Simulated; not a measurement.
# Cl6Al2V2, PBEsol: a self-consistent calculation at fixed positions

Program: an electronic-structure code (development build), plane waves with its own PAW datasets. The cell is a known structure type with other elements put in, then strained and with its atoms displaced. It was generated, and needn't be a real material.

## Input

Lengths are in Å, energies in eV and positions fractional. Keys for the starting density, mixing and convergence are left out.

```yaml
crystal:
  lattice:
    - [3.28699, 5.649633, 0.09947]
    - [-3.317087, 5.66701, 0.029492]
    - [0.05838, 0.062116, 5.500315]
  atoms:
    - { symbol: Cl, position: [0.150451, 0.168422, 0.237108] }
    - { symbol: Cl, position: [0.841713, 0.305101, 0.743169] }
    - { symbol: Cl, position: [0.68083, 0.156625, 0.253195] }
    - { symbol: Cl, position: [0.846321, 0.846305, 0.759235] }
    - { symbol: Cl, position: [0.160322, 0.666033, 0.276988] }
    - { symbol: Cl, position: [0.328698, 0.844293, 0.753653] }
    - { symbol: Al, position: [0.648792, 0.686741, 0.256527] }
    - { symbol: Al, position: [0.323951, 0.348118, 0.729233] }
    - { symbol: V, position: [0.991673, 0.005516, 0.992579] }
    - { symbol: V, position: [0.99747, 0.985911, 0.514731] }
kpoints:
  mp_grid: { grid: [3, 3, 4], shift: [0.5, 0.0, 0.5] }
magnetization:
  spin_polarized: true
  magnetic_field: -10.52
scf:
  occupations: { method: methfessel_paxton, width: 0.0136 }
hamiltonian:
  pseudopotentials: { kind: paw }
  xc: pbesol
basis:
  ecutwfc: 420
```

## Result

- Free energy: -13190.7045 eV per cell, -1319.0705 eV per atom (its zero depends on the PAW datasets)
- Energy extrapolated to zero smearing: -13190.7045 eV per cell
- Valence electrons: 74
- k-points at the start of the run: 18
- Spin: collinear
- Total spin moment of the cell: about 0.0 μB

Electrons near each atom are the smooth valence density's integral over a sphere (radii in Å: Cl 1.28, Al 1.40, V 1.40). The spheres may overlap, only waves up to 11 Å⁻¹ are summed, and the values aren't ionic charges. The spin moments are the program's own, from other spheres that don't overlap.

| Atom | Electrons | Spin moment, μB |
|---|---|---|
| Cl 1 | 6.31 | -0.01 |
| Cl 2 | 6.41 | 0.00 |
| Cl 3 | 6.34 | -0.01 |
| Cl 4 | 6.50 | 0.01 |
| Cl 5 | 6.31 | 0.01 |
| Cl 6 | 6.32 | 0.00 |
| Al 7 | 1.47 | 0.00 |
| Al 8 | 1.48 | 0.00 |
| V 9 | 12.99 | -1.74 |
| V 10 | 13.06 | 1.68 |

Long-wave Fourier components of the smooth valence density, as its integral over the cell times exp(-iG·r), in electrons:

| h k l | d, Å | Re | Im |
|---|---|---|---|
| 0 1 0 | 5.717 | 28.5 | 0.01 |
| 1 0 0 | 5.689 | 28.4 | 0.78 |
| 1 1 0 | 5.657 | 28.1 | 1.90 |
| 0 0 1 | 5.498 | -0.64 | 1.63 |
| 1 0 1 | 4.014 | -5.61 | 1.99 |
| 1 1 1 | 3.989 | 4.97 | 0.45 |
| 0 1 -1 | 3.977 | 6.69 | -3.96 |
| 0 1 1 | 3.949 | -4.73 | 0.75 |
| 1 1 -1 | 3.899 | -6.11 | -3.91 |
| 1 0 -1 | 3.896 | 5.38 | -0.62 |
| 1 -1 0 | 3.301 | 11.2 | 1.79 |
| 1 2 0 | 3.283 | 11.2 | 0.43 |
| 2 1 0 | 3.267 | 11.2 | 3.09 |
| 0 2 0 | 2.858 | 6.40 | 0.43 |

This state isn't known to be the ground state.
